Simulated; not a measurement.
# TmK2Si2, PBE: a self-consistent calculation at fixed positions

Program: an electronic-structure code (development build), plane waves with its own PAW datasets. The cell is a known structure type with other elements put in, then strained and with its atoms displaced. It was generated, and needn't be a real material.

## Input

Lengths are in Å, energies in eV and positions fractional. Keys for the starting density, mixing and convergence are left out.

```yaml
crystal:
  lattice:
    - [0.007429, 4.77495, 0.005444]
    - [4.818152, 0.007429, 0.016578]
    - [2.393464, 2.384843, -5.613141]
  atoms:
    - { symbol: Tm, position: [0.998487, 0.099925, 0.972884] }
    - { symbol: K, position: [0.725643, 0.216902, 0.575148] }
    - { symbol: K, position: [0.211833, 0.70173, 0.54896] }
    - { symbol: Si, position: [0.376491, 0.366958, 0.288129] }
    - { symbol: Si, position: [0.649799, 0.637042, 0.712134] }
kpoints:
  mp_grid: { grid: [4, 4, 3], shift: [0.0, 0.0, 0.5] }
magnetization:
  spin_polarized: false
scf:
  occupations: { method: fermi_dirac }
  lower_state_search: "off"
hamiltonian:
  pseudopotentials: { kind: paw }
  xc: pbe
basis:
  ecutwfc: 420
```

## Result

- Free energy: -17251.0988 eV per cell, -3450.2198 eV per atom (its zero depends on the PAW datasets)
- Energy extrapolated to zero smearing: -17250.8628 eV per cell
- Valence electrons: 49
- k-points at the start of the run: 26
- Spin: not polarised

Electrons near each atom are the smooth valence density's integral over a sphere (radii in Å: Tm 1.40, K 1.40, Si 1.40). The spheres may overlap, only waves up to 11 Å⁻¹ are summed, and the values aren't ionic charges.

| Atom | Electrons |
|---|---|
| Tm 1 | 20.79 |
| K 2 | 8.22 |
| K 3 | 8.25 |
| Si 4 | 2.96 |
| Si 5 | 3.24 |

Long-wave Fourier components of the smooth valence density, as its integral over the cell times exp(-iG·r), in electrons:

| h k l | d, Å | Re | Im |
|---|---|---|---|
| 0 0 1 | 5.624 | 4.92 | 8.95 |
| 0 1 0 | 4.440 | 11.4 | -11.1 |
| 0 1 1 | 4.418 | 15.8 | -8.53 |
| 1 0 0 | 4.399 | 16.2 | 0.58 |
| 1 0 1 | 4.392 | 14.1 | 3.88 |
| 1 1 1 | 3.397 | 7.11 | -8.22 |
| 1 -1 0 | 3.386 | 5.25 | 10.4 |
| 0 1 -1 | 2.969 | 12.5 | -11.5 |
| 1 0 -1 | 2.952 | 17.6 | -2.45 |
| 0 1 2 | 2.949 | 15.2 | -3.44 |
| 1 0 2 | 2.946 | 18.2 | 4.06 |
| 1 1 0 | 2.916 | 21.1 | -4.83 |
| 1 -1 1 | 2.905 | 19.0 | 7.10 |
| 1 1 2 | 2.899 | 23.1 | -7.12 |

This state isn't known to be the ground state.
